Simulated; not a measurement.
# Zn3Sb2, r2SCAN: a self-consistent calculation at fixed positions

Program: an electronic-structure code (development build), plane waves with its own PAW datasets. The cell is a known structure type with other elements put in, at an estimated volume. It was generated, and needn't be a real material.

## Input

Lengths are in Å, energies in eV and positions fractional. Keys for the starting density, mixing and convergence are left out.

```yaml
crystal:
  lattice:
    - [4.594138, 0.0, 0.0]
    - [-2.297069, 3.978642, 0.0]
    - [0.0, 0.0, 7.26319]
  atoms:
    - { symbol: Zn, position: [0.3333, 0.6667, 0.63] }
    - { symbol: Zn, position: [0.6667, 0.3333, 0.37] }
    - { symbol: Sb, position: [0.3333, 0.6667, 0.235] }
    - { symbol: Sb, position: [0.6667, 0.3333, 0.765] }
    - { symbol: Zn, position: [0.0, 0.0, 0.0] }
kpoints:
  mp_grid: { grid: [5, 5, 3], shift: [0.0, 0.0, 0.0] }
magnetization:
  spin_polarized: false
scf:
  occupations: { method: fermi_dirac, width: 0.0778 }
  lower_state_search: "off"
hamiltonian:
  pseudopotentials: { kind: paw }
  xc: r2scan
basis:
  ecutwfc: 500
```

## Result

- Free energy: -22974.4389 eV per cell, -4594.8878 eV per atom (its zero depends on the PAW datasets)
- Energy extrapolated to zero smearing: -22974.4134 eV per cell
- Valence electrons: 66
- k-points at the start of the run: 24
- Spin: not polarised

Electrons near each atom are the smooth valence density's integral over a sphere (radii in Å: Zn 1.40, Sb 1.40). The spheres may overlap, only waves up to 11 Å⁻¹ are summed, and the values aren't ionic charges.

| Atom | Electrons |
|---|---|
| Zn 1 | 11.02 |
| Zn 2 | 11.02 |
| Sb 3 | 13.05 |
| Sb 4 | 13.05 |
| Zn 5 | 10.82 |

Long-wave Fourier components of the smooth valence density, as the integral over the cell of the density times exp(-iG·r), in electrons:

| h k l | d, Å | Re | Im |
|---|---|---|---|
| 0 0 1 | 7.263 | -1.57 | 0.00 |
| 0 1 0 | 3.979 | -10.8 | 0.00 |
| 1 0 0 | 3.979 | -10.8 | 0.00 |
| 1 -1 0 | 3.979 | -10.9 | 0.00 |
| 0 0 2 | 3.632 | -12.1 | 0.00 |
| 0 1 1 | 3.489 | 20.0 | 0.00 |
| 0 1 -1 | 3.489 | 8.59 | 0.00 |
| 1 0 1 | 3.489 | 8.59 | 0.00 |
| 1 0 -1 | 3.489 | 20.0 | 0.00 |
| 1 -1 1 | 3.489 | 20.0 | 0.00 |
| 1 -1 -1 | 3.489 | 8.59 | 0.00 |
| 0 1 2 | 2.682 | 32.4 | 0.00 |
| 0 1 -2 | 2.682 | 0.04 | 0.00 |
| 1 0 2 | 2.682 | 0.04 | 0.00 |

This state isn't known to be the ground state.
